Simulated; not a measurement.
# MgCNi3Co6Ti2, PBE: a self-consistent calculation at fixed positions

Program: an electronic-structure code (development build), plane waves with its own PAW datasets. The cell is a stack of two films. It was generated, and needn't be a real material.

## Input

Lengths are in Å, energies in eV and positions fractional. Keys for the starting density, mixing and convergence are left out.

```yaml
crystal:
  lattice:
    - [3.57397, 0.032895, -0.015325]
    - [0.032895, 3.623074, -0.023652]
    - [-0.049488, -0.076378, 11.859508]
  atoms:
    - { symbol: Mg, position: [0.90637, 0.248188, 0.075954] }
    - { symbol: C, position: [0.431586, 0.742914, 0.256497] }
    - { symbol: Ni, position: [0.961936, 0.669108, 0.266781] }
    - { symbol: Ni, position: [0.450357, 0.25274, 0.23953] }
    - { symbol: Ni, position: [0.415786, 0.744642, 0.093531] }
    - { symbol: Co, position: [0.817193, 0.209507, 0.446842] }
    - { symbol: Co, position: [0.846184, 0.308186, 0.734625] }
    - { symbol: Co, position: [0.429151, 0.209909, 0.590147] }
    - { symbol: Co, position: [0.349084, 0.243457, 0.863226] }
    - { symbol: Co, position: [0.005597, 0.707345, 0.594035] }
    - { symbol: Co, position: [0.855454, 0.751524, 0.870816] }
    - { symbol: Ti, position: [0.358733, 0.771948, 0.444915] }
    - { symbol: Ti, position: [0.378412, 0.722814, 0.755664] }
kpoints:
  mp_grid: { grid: [5, 5, 2], shift: [0.5, 0.5, 0.0] }
magnetization:
  spin_polarized: false
scf:
  occupations: { method: fermi_dirac }
  lower_state_search: "off"
hamiltonian:
  pseudopotentials: { kind: paw }
  xc: pbe
basis:
  ecutwfc: 420
```

## Result

- Free energy: -55447.2594 eV per cell, -4265.1738 eV per atom (its zero depends on the PAW datasets)
- Energy extrapolated to zero smearing: -55446.9904 eV per cell
- Valence electrons: 194
- k-points at the start of the run: 26
- Spin: not polarised

Electrons near each atom are the smooth valence density's integral over a sphere (radii in Å: Mg 1.40, C 1.06, Ni 1.38, Co 1.39, Ti 1.40). The spheres may overlap, only waves up to 11 Å⁻¹ are summed, and the values aren't ionic charges.

| Atom | Electrons |
|---|---|
| Mg 1 | 9.24 |
| C 2 | 4.39 |
| Ni 3 | 18.55 |
| Ni 4 | 18.54 |
| Ni 5 | 17.83 |
| Co 6 | 16.93 |
| Co 7 | 17.39 |
| Co 8 | 17.19 |
| Co 9 | 17.12 |
| Co 10 | 17.22 |
| Co 11 | 17.08 |
| Ti 12 | 11.46 |
| Ti 13 | 12.05 |

Long-wave Fourier components of the smooth valence density, as its integral over the cell times exp(-iG·r), in electrons:

| h k l | d, Å | Re | Im |
|---|---|---|---|
| 0 0 1 | 11.858 | -10.9 | 8.38 |
| 0 0 2 | 5.929 | -20.6 | -4.57 |
| 0 0 3 | 3.953 | -26.9 | 12.2 |
| 0 1 0 | 3.622 | -9.22 | -1.67 |
| 1 0 0 | 3.573 | -4.62 | -0.54 |
| 0 1 -1 | 3.477 | -11.3 | 9.68 |
| 0 1 1 | 3.452 | 5.51 | 10.1 |
| 1 0 -1 | 3.429 | -5.03 | -13.3 |
| 1 0 1 | 3.414 | -12.6 | 4.40 |
| 0 1 -2 | 3.109 | 13.5 | -1.72 |
| 0 1 2 | 3.074 | 18.4 | 4.94 |
| 1 0 -2 | 3.072 | 11.0 | -8.31 |
| 1 0 2 | 3.049 | -10.3 | 7.67 |
| 0 0 4 | 2.965 | -2.47 | -19.3 |

This state isn't known to be the ground state.
